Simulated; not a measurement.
# Nb6Al2, PBE: a self-consistent calculation at fixed positions

Program: an electronic-structure code (development build), plane waves with its own PAW datasets. The cell is a known structure type with other elements put in, at an estimated volume. It was generated, and needn't be a real material.

## Input

Lengths are in Å, energies in eV and positions fractional. Keys for the starting density, mixing and convergence are left out.

```yaml
crystal:
  lattice:
    - [4.987365, 0.0, 0.0]
    - [0.0, 4.987365, 0.0]
    - [0.0, 0.0, 4.987365]
  atoms:
    - { symbol: Nb, position: [0.25, 0.0, 0.5] }
    - { symbol: Nb, position: [0.5, 0.75, 0.0] }
    - { symbol: Nb, position: [0.75, 0.0, 0.5] }
    - { symbol: Nb, position: [0.5, 0.25, 0.0] }
    - { symbol: Nb, position: [0.0, 0.5, 0.75] }
    - { symbol: Nb, position: [0.0, 0.5, 0.25] }
    - { symbol: Al, position: [0.0, 0.0, 0.0] }
    - { symbol: Al, position: [0.5, 0.5, 0.5] }
kpoints:
  mp_grid: { grid: [4, 4, 4], shift: [0.5, 0.5, 0.5] }
magnetization:
  spin_polarized: false
scf:
  occupations: { method: gaussian, width: 0.0355 }
  lower_state_search: "off"
hamiltonian:
  pseudopotentials: { kind: paw }
  xc: pbe
basis:
  ecutwfc: 420
```

## Result

- Free energy: -28389.0221 eV per cell, -3548.6278 eV per atom (its zero depends on the PAW datasets)
- Energy extrapolated to zero smearing: -28389.0185 eV per cell
- Valence electrons: 84
- k-points at the start of the run: 4
- Spin: not polarised

Electrons near each atom are the smooth valence density's integral over a sphere (radii in Å: Nb 1.40, Al 1.40). The spheres may overlap, only waves up to 11 Å⁻¹ are summed, and the values aren't ionic charges.

| Atom | Electrons |
|---|---|
| Nb 1 | 11.80 |
| Nb 2 | 11.80 |
| Nb 3 | 11.80 |
| Nb 4 | 11.80 |
| Nb 5 | 11.80 |
| Nb 6 | 11.80 |
| Al 7 | 2.70 |
| Al 8 | 2.70 |

Long-wave Fourier components of the smooth valence density, as its integral over the cell times exp(-iG·r), in electrons:

| h k l | d, Å | Re | Im |
|---|---|---|---|
| 0 1 1 | 3.527 | -14.2 | 0.00 |
| 0 1 -1 | 3.527 | -14.2 | 0.00 |
| 1 0 1 | 3.527 | -14.2 | 0.00 |
| 1 0 -1 | 3.527 | -14.2 | 0.00 |
| 1 1 0 | 3.527 | -14.2 | 0.00 |
| 1 -1 0 | 3.527 | -14.2 | 0.00 |
| 0 0 2 | 2.494 | 11.2 | 0.00 |
| 0 2 0 | 2.494 | 11.2 | 0.00 |
| 2 0 0 | 2.494 | 11.2 | 0.00 |
| 0 1 2 | 2.230 | 18.0 | 0.00 |
| 0 1 -2 | 2.230 | 18.0 | 0.00 |
| 0 2 1 | 2.230 | -18.0 | 0.00 |
| 0 2 -1 | 2.230 | -18.0 | 0.00 |
| 1 0 2 | 2.230 | -18.0 | 0.00 |

This state isn't known to be the ground state.
